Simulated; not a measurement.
# NaZn4As3, r2SCAN: a self-consistent calculation at fixed positions

Program: an electronic-structure code (development build), plane waves with its own PAW datasets. The cell is a known structure type with other elements put in, at an estimated volume, with no exact symmetry. It was generated, and needn't be a real material.

## Input

Lengths are in Å, energies in eV and positions fractional. Keys for the starting density, mixing and convergence are left out.

```yaml
crystal:
  lattice:
    - [2.04659791, 3.71037309, -0.04934178]
    - [-2.09427237, 3.73789769, -0.08094906]
    - [0.09892682, -2.68037441, 11.68391628]
  atoms:
    - { symbol: Na, position: [0.502125, 0.503236, 0.499294] }
    - { symbol: Zn, position: [0.095904, 0.097005, 0.278908] }
    - { symbol: Zn, position: [0.918979, 0.900119, 0.724241] }
    - { symbol: Zn, position: [0.296926, 0.302975, 0.899797] }
    - { symbol: Zn, position: [0.704731, 0.687094, 0.097503] }
    - { symbol: As, position: [0.224657, 0.213685, 0.676936] }
    - { symbol: As, position: [0.771602, 0.783511, 0.321343] }
    - { symbol: As, position: [0.997814, 0.984807, 0.003778] }
kpoints:
  mp_grid: { grid: [5, 5, 2], shift: [0.5, 0.0, 0.0] }
magnetization:
  spin_polarized: false
scf:
  occupations: { method: fermi_dirac }
  lower_state_search: "off"
hamiltonian:
  pseudopotentials: { kind: paw }
  xc: r2scan
basis:
  ecutwfc: 500
```

## Result

- Free energy: -29387.5341 eV per cell, -3673.4418 eV per atom (its zero depends on the PAW datasets)
- Energy extrapolated to zero smearing: -29387.5313 eV per cell
- Valence electrons: 102
- k-points at the start of the run: 26
- Spin: not polarised

Electrons near each atom are the smooth valence density's integral over a sphere (radii in Å: Na 1.40, Zn 1.40, As 1.40). The spheres may overlap, only waves up to 11 Å⁻¹ are summed, and the values aren't ionic charges.

| Atom | Electrons |
|---|---|
| Na 1 | 8.17 |
| Zn 2 | 11.23 |
| Zn 3 | 11.21 |
| Zn 4 | 11.04 |
| Zn 5 | 11.07 |
| As 6 | 14.18 |
| As 7 | 14.19 |
| As 8 | 14.10 |

Long-wave Fourier components of the smooth valence density, as its integral over the cell times exp(-iG·r), in electrons:

| h k l | d, Å | Re | Im |
|---|---|---|---|
| 0 0 1 | 11.634 | 8.01 | -0.26 |
| 0 0 2 | 5.817 | -8.43 | -0.22 |
| 0 0 3 | 3.878 | 31.2 | -0.98 |
| 1 1 -1 | 3.715 | 16.4 | 1.30 |
| 1 1 0 | 3.615 | -10.3 | -0.08 |
| 0 1 0 | 3.607 | 17.5 | 1.21 |
| 0 1 -1 | 3.583 | -11.0 | 0.89 |
| 1 0 0 | 3.579 | 17.7 | -0.39 |
| 1 0 -1 | 3.528 | -10.6 | 0.10 |
| 1 1 -2 | 3.467 | 30.4 | 1.88 |
| 0 1 1 | 3.323 | 26.3 | 1.09 |
| 1 0 1 | 3.322 | 29.4 | 0.82 |
| 0 1 -2 | 3.266 | -17.2 | 0.97 |
| 1 1 1 | 3.239 | -15.3 | 1.73 |

This state isn't known to be the ground state.
